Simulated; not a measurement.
# Pt4Sb8, revPBE: a self-consistent calculation at fixed positions

Program: an electronic-structure code (development build), plane waves with its own PAW datasets. The cell matches entry 9012348 of the Crystallography Open Database, at 0.973 times its volume per atom.

## Input

Lengths are in Å, energies in eV and positions fractional. Keys for the starting density, mixing and convergence are left out.

```yaml
crystal:
  lattice:
    - [6.38301187, 0.0, 0.0]
    - [0.0, 6.38301187, 0.0]
    - [0.0, 0.0, 6.38301187]
  atoms:
    - { symbol: Pt, position: [0.0, 0.0, 0.0] }
    - { symbol: Pt, position: [0.5, 0.0, 0.5] }
    - { symbol: Pt, position: [0.5, 0.5, 0.0] }
    - { symbol: Pt, position: [0.0, 0.5, 0.5] }
    - { symbol: Sb, position: [0.3753, 0.3753, 0.3753] }
    - { symbol: Sb, position: [0.1247, 0.6247, 0.8753] }
    - { symbol: Sb, position: [0.8753, 0.1247, 0.6247] }
    - { symbol: Sb, position: [0.6247, 0.8753, 0.1247] }
    - { symbol: Sb, position: [0.6247, 0.6247, 0.6247] }
    - { symbol: Sb, position: [0.8753, 0.3753, 0.1247] }
    - { symbol: Sb, position: [0.1247, 0.8753, 0.3753] }
    - { symbol: Sb, position: [0.3753, 0.1247, 0.8753] }
kpoints:
  mp_grid: { grid: [3, 3, 3], shift: [0.5, 0.5, 0.5] }
magnetization:
  spin_polarized: false
scf:
  occupations: { method: fermi_dirac }
  lower_state_search: "off"
hamiltonian:
  pseudopotentials: { kind: paw }
  xc: revpbe
basis:
  ecutwfc: 420
```

## Result

- Free energy: -102061.4504 eV per cell, -8505.1209 eV per atom (its zero depends on the PAW datasets)
- Energy extrapolated to zero smearing: -102061.4394 eV per cell
- Valence electrons: 192
- k-points at the start of the run: 4
- Spin: not polarised

Electrons near each atom are the smooth valence density's integral over a sphere (radii in Å: Pt 1.40, Sb 1.40). The spheres may overlap, only waves up to 11 Å⁻¹ are summed, and the values aren't ionic charges.

| Atom | Electrons |
|---|---|
| Pt 1 | 17.24 |
| Pt 2 | 17.24 |
| Pt 3 | 17.24 |
| Pt 4 | 17.24 |
| Sb 5 | 13.24 |
| Sb 6 | 13.24 |
| Sb 7 | 13.24 |
| Sb 8 | 13.24 |
| Sb 9 | 13.24 |
| Sb 10 | 13.24 |
| Sb 11 | 13.24 |
| Sb 12 | 13.24 |

Long-wave Fourier components of the smooth valence density, as its integral over the cell times exp(-iG·r), in electrons:

| h k l | d, Å | Re | Im |
|---|---|---|---|
| 1 1 1 | 3.685 | 21.7 | 0.00 |
| 1 1 -1 | 3.685 | 21.7 | 0.00 |
| 1 -1 1 | 3.685 | 21.7 | 0.00 |
| 1 -1 -1 | 3.685 | 21.7 | 0.00 |
| 0 0 2 | 3.192 | 46.3 | 0.00 |
| 0 2 0 | 3.192 | 46.3 | 0.00 |
| 2 0 0 | 3.192 | 46.3 | 0.00 |
| 0 2 1 | 2.855 | 47.9 | 0.00 |
| 0 2 -1 | 2.855 | -47.9 | 0.00 |
| 1 0 2 | 2.855 | 47.9 | 0.00 |
| 1 0 -2 | 2.855 | -47.9 | 0.00 |
| 2 1 0 | 2.855 | 47.9 | 0.00 |
| 2 -1 0 | 2.855 | -47.9 | 0.00 |
| 1 1 2 | 2.606 | -31.2 | 0.00 |

This state isn't known to be the ground state.
